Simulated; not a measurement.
# Sc4Pd2P4O2, a composed functional: a self-consistent calculation at fixed positions

Program: an electronic-structure code (development build), plane waves with its own PAW datasets. The cell is a known structure type with other elements put in, at an estimated volume. It was generated, and needn't be a real material.

## Input

Lengths are in Å, energies in eV and positions fractional. Keys for the starting density, mixing and convergence are left out.

```yaml
crystal:
  lattice:
    - [0.0, 3.89583026, 0.0]
    - [6.95071184, -1.94791513, 0.0]
    - [-0.94850212, 1.94791513, -6.92914251]
  atoms:
    - { symbol: Sc, position: [0.13162, 0.95219, 0.68895] }
    - { symbol: Sc, position: [0.86838, 0.04781, 0.31105] }
    - { symbol: Sc, position: [0.17243, 0.61335, 0.26849] }
    - { symbol: Sc, position: [0.82757, 0.38665, 0.73151] }
    - { symbol: Pd, position: [0.41128, 0.69824, 0.87568] }
    - { symbol: Pd, position: [0.58872, 0.30176, 0.12432] }
    - { symbol: P, position: [0.14855, 0.2694, 0.9723] }
    - { symbol: P, position: [0.85145, 0.7306, 0.0277] }
    - { symbol: P, position: [0.54815, 0.6446, 0.5483] }
    - { symbol: P, position: [0.45185, 0.3554, 0.4517] }
    - { symbol: O, position: [0.2784, 0.9264, 0.3696] }
    - { symbol: O, position: [0.7216, 0.0736, 0.6304] }
kpoints:
  mp_grid: { grid: [5, 3, 3], shift: [0.5, 0.0, 0.0] }
magnetization:
  spin_polarized: false
scf:
  occupations: { method: methfessel_paxton, width: 0.0416 }
  lower_state_search: "off"
hamiltonian:
  pseudopotentials: { kind: paw }
  xc:
    exchange: { pbe: { weight: 1.0, kappa: 0.778, mu: 0.1281 } }
    correlation: pbe
basis:
  ecutwfc: 420
```

## Result

- Free energy: -26327.4560 eV per cell, -2193.9547 eV per atom (its zero depends on the PAW datasets)
- Energy extrapolated to zero smearing: -26327.4563 eV per cell
- Valence electrons: 112
- k-points at the start of the run: 23
- Spin: not polarised

Electrons near each atom are the smooth valence density's integral over a sphere (radii in Å: Sc 1.40, Pd 1.40, P 1.39, O 0.95). The spheres may overlap, only waves up to 11 Å⁻¹ are summed, and the values aren't ionic charges.

| Atom | Electrons |
|---|---|
| Sc 1 | 9.58 |
| Sc 2 | 9.58 |
| Sc 3 | 9.61 |
| Sc 4 | 9.61 |
| Pd 5 | 17.83 |
| Pd 6 | 17.83 |
| P 7 | 4.99 |
| P 8 | 4.99 |
| P 9 | 5.05 |
| P 10 | 5.05 |
| O 11 | 5.64 |
| O 12 | 5.64 |

Long-wave Fourier components of the smooth valence density, as its integral over the cell times exp(-iG·r), in electrons:

| h k l | d, Å | Re | Im |
|---|---|---|---|
| 0 0 1 | 6.929 | 6.47 | 0.00 |
| 0 1 0 | 6.886 | -2.57 | 0.00 |
| 0 1 -1 | 5.254 | -4.35 | 0.00 |
| 0 1 1 | 4.584 | -24.9 | 0.00 |
| 1 0 0 | 3.653 | -9.45 | 0.00 |
| 1 -1 1 | 3.653 | -9.44 | 0.00 |
| 1 0 1 | 3.586 | -11.6 | 0.00 |
| 1 -1 0 | 3.586 | -11.6 | 0.00 |
| 0 0 2 | 3.465 | -16.0 | 0.00 |
| 0 2 0 | 3.443 | -6.65 | 0.00 |
| 0 1 -2 | 3.279 | 21.1 | 0.00 |
| 0 2 -1 | 3.265 | -22.0 | 0.00 |
| 1 0 -1 | 2.965 | -11.4 | 0.00 |
| 1 -1 2 | 2.965 | -11.4 | 0.00 |

This state isn't known to be the ground state.
